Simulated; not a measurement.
# Se2Ge2Hf2Tl4Na4, r2SCAN: a self-consistent calculation at fixed positions

Program: an electronic-structure code (development build), plane waves with its own PAW datasets. The cell is a stack of two films. It was generated, and needn't be a real material.

## Input

Lengths are in Å, energies in eV and positions fractional. Keys for the starting density, mixing and convergence are left out.

```yaml
crystal:
  lattice:
    - [3.664737, 0.065478, 0.029245]
    - [-0.065478, -3.675226, 0.011054]
    - [0.186337, -0.070433, 23.574204]
  atoms:
    - { symbol: Se, position: [0.36833, 0.935897, 0.257074] }
    - { symbol: Se, position: [0.954785, 0.323578, 0.170188] }
    - { symbol: Ge, position: [0.915072, 0.83118, 0.05141] }
    - { symbol: Ge, position: [0.449145, 0.338935, 0.062262] }
    - { symbol: Hf, position: [0.515214, 0.784883, 0.126745] }
    - { symbol: Hf, position: [0.861646, 0.309963, 0.294365] }
    - { symbol: Tl, position: [0.779424, 0.3969, 0.468378] }
    - { symbol: Tl, position: [0.874457, 0.290447, 0.622879] }
    - { symbol: Tl, position: [0.931998, 0.369915, 0.798583] }
    - { symbol: Tl, position: [0.903836, 0.402194, 0.960403] }
    - { symbol: Na, position: [0.396013, 0.911269, 0.395494] }
    - { symbol: Na, position: [0.337505, 0.934624, 0.566654] }
    - { symbol: Na, position: [0.553868, 0.900551, 0.700402] }
    - { symbol: Na, position: [0.413001, 0.931747, 0.85519] }
kpoints:
  mp_grid: { grid: [5, 5, 1], shift: [0.0, 0.0, 0.5] }
magnetization:
  spin_polarized: false
scf:
  occupations: { method: fermi_dirac, width: 0.0108 }
  lower_state_search: "off"
hamiltonian:
  pseudopotentials: { kind: paw }
  xc: r2scan
basis:
  ecutwfc: 500
```

## Result

- Free energy: -102815.9947 eV per cell, -7343.9996 eV per atom (its zero depends on the PAW datasets)
- Energy extrapolated to zero smearing: -102815.9922 eV per cell
- Valence electrons: 200
- k-points at the start of the run: 13
- Spin: not polarised

Electrons near each atom are the smooth valence density's integral over a sphere (radii in Å: Se 1.40, Ge 1.40, Hf 1.40, Tl 1.40, Na 1.40). The spheres may overlap, only waves up to 11 Å⁻¹ are summed, and the values aren't ionic charges.

| Atom | Electrons |
|---|---|
| Se 1 | 15.39 |
| Se 2 | 15.30 |
| Ge 3 | 13.56 |
| Ge 4 | 13.67 |
| Hf 5 | 24.60 |
| Hf 6 | 23.97 |
| Tl 7 | 11.28 |
| Tl 8 | 11.40 |
| Tl 9 | 11.33 |
| Tl 10 | 11.34 |
| Na 11 | 8.38 |
| Na 12 | 8.48 |
| Na 13 | 8.38 |
| Na 14 | 8.38 |

Long-wave Fourier components of the smooth valence density, as its integral over the cell times exp(-iG·r), in electrons:

| h k l | d, Å | Re | Im |
|---|---|---|---|
| 0 0 1 | 23.572 | 25.9 | -47.1 |
| 0 0 2 | 11.786 | -13.9 | -30.6 |
| 0 0 3 | 7.857 | -2.91 | -6.02 |
| 0 0 4 | 5.893 | -7.48 | -28.0 |
| 0 0 5 | 4.714 | -18.0 | -17.4 |
| 0 0 6 | 3.929 | -6.53 | 36.0 |
| 0 1 0 | 3.673 | 6.08 | -15.2 |
| 1 0 0 | 3.663 | -4.82 | 23.9 |
| 0 1 1 | 3.633 | -9.96 | 12.7 |
| 1 0 1 | 3.628 | 1.40 | 4.93 |
| 0 1 -1 | 3.626 | -4.79 | 12.2 |
| 1 0 -1 | 3.610 | -5.91 | -3.42 |
| 1 0 2 | 3.514 | -1.81 | 13.6 |
| 0 1 2 | 3.513 | 5.83 | 7.16 |

This state isn't known to be the ground state.
